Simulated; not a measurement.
# C2Tb, HSE06: a self-consistent calculation at fixed positions

Program: an electronic-structure code (development build), plane waves with its own PAW datasets. The cell is a known structure type with other elements put in, at an estimated volume. It was generated, and needn't be a real material.

## Input

Lengths are in Å, energies in eV and positions fractional. Keys for the starting density, mixing and convergence are left out.

```yaml
crystal:
  lattice:
    - [0.0, 3.568037, 0.0]
    - [3.568037, 0.0, 0.0]
    - [1.784018, 1.784018, -3.040305]
  atoms:
    - { symbol: C, position: [0.388, 0.388, 0.224] }
    - { symbol: C, position: [0.612, 0.612, 0.776] }
    - { symbol: Tb, position: [0.0, 0.0, 0.0], spin: 6.0 }
kpoints:
  mp_grid: { grid: [4, 4, 4], shift: [0, 0, 0] }
magnetization:
  spin_polarized: true
scf:
  occupations: { method: fermi_dirac }
hamiltonian:
  pseudopotentials: { kind: paw }
  xc: hse06
basis:
  ecutwfc: 420
```

## Result

The hybrid ran on the mesh above. Its free energy and density were then corrected to a 6×6×6 mesh, by adding the change that a PBE run showed between the two meshes.

- Free energy: -10447.7447 eV per cell, -3482.5816 eV per atom (its zero depends on the PAW datasets)
- Valence electrons: 27
- k-points at the start of the run: 13
- Spin: collinear
- Total spin moment of the cell: about 6.0 μB

Electrons near each atom are the smooth valence density's integral over a sphere (radii in Å: C 1.06, Tb 1.40). The spheres may overlap, only waves up to 11 Å⁻¹ are summed, and the values aren't ionic charges. The spin moments are the program's own, from other spheres that don't overlap.

| Atom | Electrons | Spin moment, μB |
|---|---|---|
| C 1 | 4.16 | -0.02 |
| C 2 | 4.16 | -0.02 |
| Tb 3 | 16.87 | 5.94 |

Long-wave Fourier components of the smooth valence density, as its integral over the cell times exp(-iG·r), in electrons:

| h k l | d, Å | Re | Im |
|---|---|---|---|
| 0 1 0 | 3.077 | 8.05 | 0.00 |
| 0 1 1 | 3.077 | 8.05 | 0.00 |
| 1 0 0 | 3.077 | 8.05 | 0.00 |
| 1 0 1 | 3.077 | 8.05 | 0.00 |
| 0 0 1 | 3.040 | 12.1 | 0.00 |
| 1 1 1 | 2.523 | 13.8 | 0.00 |
| 1 -1 0 | 2.523 | 13.8 | 0.00 |
| 1 1 0 | 1.942 | 7.63 | 0.00 |
| 1 -1 1 | 1.942 | 7.63 | 0.00 |
| 1 -1 -1 | 1.942 | 7.63 | 0.00 |
| 1 1 2 | 1.942 | 7.63 | 0.00 |
| 0 2 1 | 1.784 | 8.18 | 0.00 |
| 2 0 1 | 1.784 | 8.18 | 0.00 |
| 0 1 2 | 1.762 | 7.03 | 0.00 |

This state isn't known to be the ground state. A hybrid can settle in a wrong state on a partly filled d or f shell, so these values are doubtful.
